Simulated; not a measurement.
# BeP3Cd4, r2SCAN: a self-consistent calculation at fixed positions

Program: an electronic-structure code (development build), plane waves with its own PAW datasets. The cell is a known structure type with other elements put in, then strained and with its atoms displaced. It was generated, and needn't be a real material.

## Input

Lengths are in Å, energies in eV and positions fractional. Keys for the starting density, mixing and convergence are left out.

```yaml
crystal:
  lattice:
    - [4.036046, 0.094455, 0.050303]
    - [0.094455, 4.201132, -0.014938]
    - [0.127226, -0.03778, 10.343248]
  atoms:
    - { symbol: Be, position: [0.009518, 0.945364, 0.504411] }
    - { symbol: P, position: [0.533865, 0.503176, 0.307395] }
    - { symbol: P, position: [0.594708, 0.428433, 0.730103] }
    - { symbol: P, position: [0.910022, 0.999893, 0.996846] }
    - { symbol: Cd, position: [0.930194, 0.590001, 0.123237] }
    - { symbol: Cd, position: [0.538587, 0.024313, 0.124847] }
    - { symbol: Cd, position: [0.974903, 0.484063, 0.828312] }
    - { symbol: Cd, position: [0.517743, 0.019547, 0.839709] }
kpoints:
  mp_grid: { grid: [5, 4, 2], shift: [0.0, 0.5, 0.0] }
magnetization:
  spin_polarized: false
scf:
  occupations: { method: gaussian, width: 0.0568 }
  lower_state_search: "off"
hamiltonian:
  pseudopotentials: { kind: paw }
  xc: r2scan
basis:
  ecutwfc: 500
```

## Result

- Free energy: -35429.2546 eV per cell, -4428.6568 eV per atom (its zero depends on the PAW datasets)
- Energy extrapolated to zero smearing: -35429.2542 eV per cell
- Valence electrons: 97
- k-points at the start of the run: 20
- Spin: not polarised

Electrons near each atom are the smooth valence density's integral over a sphere (radii in Å: Be 1.31, P 1.39, Cd 1.40). The spheres may overlap, only waves up to 11 Å⁻¹ are summed, and the values aren't ionic charges.

| Atom | Electrons |
|---|---|
| Be 1 | 0.93 |
| P 2 | 4.17 |
| P 3 | 6.04 |
| P 4 | 5.89 |
| Cd 5 | 19.25 |
| Cd 6 | 19.40 |
| Cd 7 | 19.49 |
| Cd 8 | 19.36 |

Long-wave Fourier components of the smooth valence density, as its integral over the cell times exp(-iG·r), in electrons:

| h k l | d, Å | Re | Im |
|---|---|---|---|
| 0 0 1 | 10.341 | 47.2 | 6.54 |
| 0 0 2 | 5.170 | -18.0 | -2.98 |
| 0 1 0 | 4.198 | 0.32 | 1.58 |
| 1 0 0 | 4.032 | -3.20 | 18.5 |
| 0 1 -1 | 3.900 | -2.55 | 4.59 |
| 0 1 1 | 3.878 | 14.2 | 0.29 |
| 1 0 1 | 3.789 | 3.77 | 11.9 |
| 1 0 -1 | 3.725 | -1.36 | 8.95 |
| 0 0 3 | 3.447 | -44.5 | -21.5 |
| 0 1 -2 | 3.272 | -0.30 | 4.63 |
| 0 1 2 | 3.246 | 15.6 | 0.89 |
| 1 0 2 | 3.219 | 10.1 | -3.09 |
| 1 0 -2 | 3.142 | -2.19 | -1.13 |
| 1 1 0 | 2.977 | -46.2 | 7.00 |

This state isn't known to be the ground state.
